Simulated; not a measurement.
# TiErTe2, r2SCAN: a self-consistent calculation at fixed positions

Program: an electronic-structure code (development build), plane waves with its own PAW datasets. The cell is a known structure type with other elements put in, at an estimated volume. It was generated, and needn't be a real material.

## Input

Lengths are in Å, energies in eV and positions fractional. Keys for the starting density, mixing and convergence are left out.

```yaml
crystal:
  lattice:
    - [2.03300604, 3.52126533, 0.0]
    - [-2.03300604, 3.52126533, 0.0]
    - [-2.03300604, 1.17375142, 6.6459267]
  atoms:
    - { symbol: Ti, position: [0.5, 0.0, 0.5] }
    - { symbol: Er, position: [0.0, 0.0, 0.0] }
    - { symbol: Te, position: [0.264, 0.472, 0.792] }
    - { symbol: Te, position: [0.736, 0.528, 0.208] }
kpoints:
  mp_grid: { grid: [5, 5, 3], shift: [0.0, 0.0, 0.0] }
magnetization:
  spin_polarized: true
scf:
  occupations: { method: fermi_dirac }
hamiltonian:
  pseudopotentials: { kind: paw }
  xc: r2scan
basis:
  ecutwfc: 500
```

## Result

- Free energy: -28595.8102 eV per cell, -7148.9526 eV per atom (its zero depends on the PAW datasets)
- Energy extrapolated to zero smearing: -28595.7459 eV per cell
- Valence electrons: 66
- k-points at the start of the run: 24
- Spin: collinear
- Total spin moment of the cell: about 0.6 μB

Electrons near each atom are the smooth valence density's integral over a sphere (radii in Å: Ti 1.40, Er 1.40, Te 1.40). The spheres may overlap, only waves up to 11 Å⁻¹ are summed, and the values aren't ionic charges. The spin moments are the program's own, from other spheres that don't overlap.

| Atom | Electrons | Spin moment, μB |
|---|---|---|
| Ti 1 | 10.58 | -1.79 |
| Er 2 | 20.37 | 2.72 |
| Te 3 | 14.49 | 0.00 |
| Te 4 | 14.49 | 0.00 |

Long-wave Fourier components of the smooth valence density, as its integral over the cell times exp(-iG·r), in electrons:

| h k l | d, Å | Re | Im |
|---|---|---|---|
| 0 0 1 | 6.646 | 16.6 | 0.00 |
| 0 1 1 | 3.468 | 5.82 | 0.00 |
| 1 0 0 | 3.468 | 5.82 | 0.00 |
| 1 1 0 | 3.468 | 5.82 | 0.00 |
| 0 0 2 | 3.323 | 5.58 | 0.00 |
| 0 1 0 | 3.320 | 3.05 | 0.00 |
| 1 0 -1 | 3.320 | 3.05 | 0.00 |
| 1 1 1 | 3.320 | 3.05 | 0.00 |
| 0 1 2 | 2.876 | 38.1 | 0.00 |
| 1 0 1 | 2.876 | 38.2 | 0.00 |
| 1 1 -1 | 2.876 | 38.2 | 0.00 |
| 0 1 -1 | 2.639 | -0.54 | 0.00 |
| 1 0 -2 | 2.639 | -0.54 | 0.00 |
| 1 1 2 | 2.639 | -0.54 | 0.00 |

This state isn't known to be the ground state. An open f shell has many self-consistent states, and a run often ends in a higher one.
